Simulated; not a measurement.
# OTe, a composed functional: a self-consistent calculation at fixed positions

Program: an electronic-structure code (development build), plane waves with its own PAW datasets. The system is an isolated atom, molecule or cluster in a periodic box.

## Input

Lengths are in Å, energies in eV and positions fractional. Keys for the starting density, mixing and convergence are left out.

```yaml
crystal:
  lattice:
    - [11.136192, 0.0, 0.0]
    - [0.0, 10.023741, 0.0]
    - [0.0, 0.0, 11.597637]
  atoms:
    - { symbol: O, position: [0.265912, 0.673512, 0.453936] }
    - { symbol: Te, position: [0.420921, 0.502142, 0.497136] }
kpoints:
  mp_grid: { grid: [1, 1, 1], shift: [0.0, 0.0, 0.0] }
magnetization:
  spin_polarized: false
scf:
  occupations: { method: fermi_dirac }
  lower_state_search: "off"
hamiltonian:
  pseudopotentials: { kind: paw }
  xc: { exchange: r2scan, correlation: pbe }
basis:
  ecutwfc: 500
```

## Result

- Free energy: -7555.7844 eV per cell, -3777.8922 eV per atom (its zero depends on the PAW datasets)
- Energy extrapolated to zero smearing: -7555.6457 eV per cell
- Valence electrons: 22
- k-points at the start of the run: 1
- Spin: not polarised

Electrons near each atom are the smooth valence density's integral over a sphere (radii in Å: O 0.95, Te 1.40). The spheres may overlap, only waves up to 11 Å⁻¹ are summed, and the values aren't ionic charges.

| Atom | Electrons |
|---|---|
| O 1 | 5.20 |
| Te 2 | 13.70 |

Long-wave Fourier components of the smooth valence density, as its integral over the cell times exp(-iG·r), in electrons:

| h k l | d, Å | Re | Im |
|---|---|---|---|
| 0 0 1 | 11.598 | -20.9 | -2.02 |
| 1 0 0 | 11.136 | -13.8 | -13.3 |
| 0 1 0 | 10.024 | -17.6 | 5.61 |
| 1 0 1 | 8.033 | 11.4 | 13.0 |
| 1 0 -1 | 8.033 | 15.0 | 12.1 |
| 0 1 1 | 7.584 | 18.3 | -4.19 |
| 0 1 -1 | 7.584 | 15.4 | -6.28 |
| 1 1 0 | 7.450 | 18.0 | 8.76 |
| 1 -1 0 | 7.450 | 7.47 | 10.2 |
| 1 1 1 | 6.268 | -16.4 | -10.1 |
| 1 1 -1 | 6.268 | -17.9 | -6.62 |
| 1 -1 1 | 6.268 | -6.29 | -8.59 |
| 1 -1 -1 | 6.268 | -8.32 | -10.9 |
| 0 0 2 | 5.799 | 18.0 | 3.57 |

This state isn't known to be the ground state.
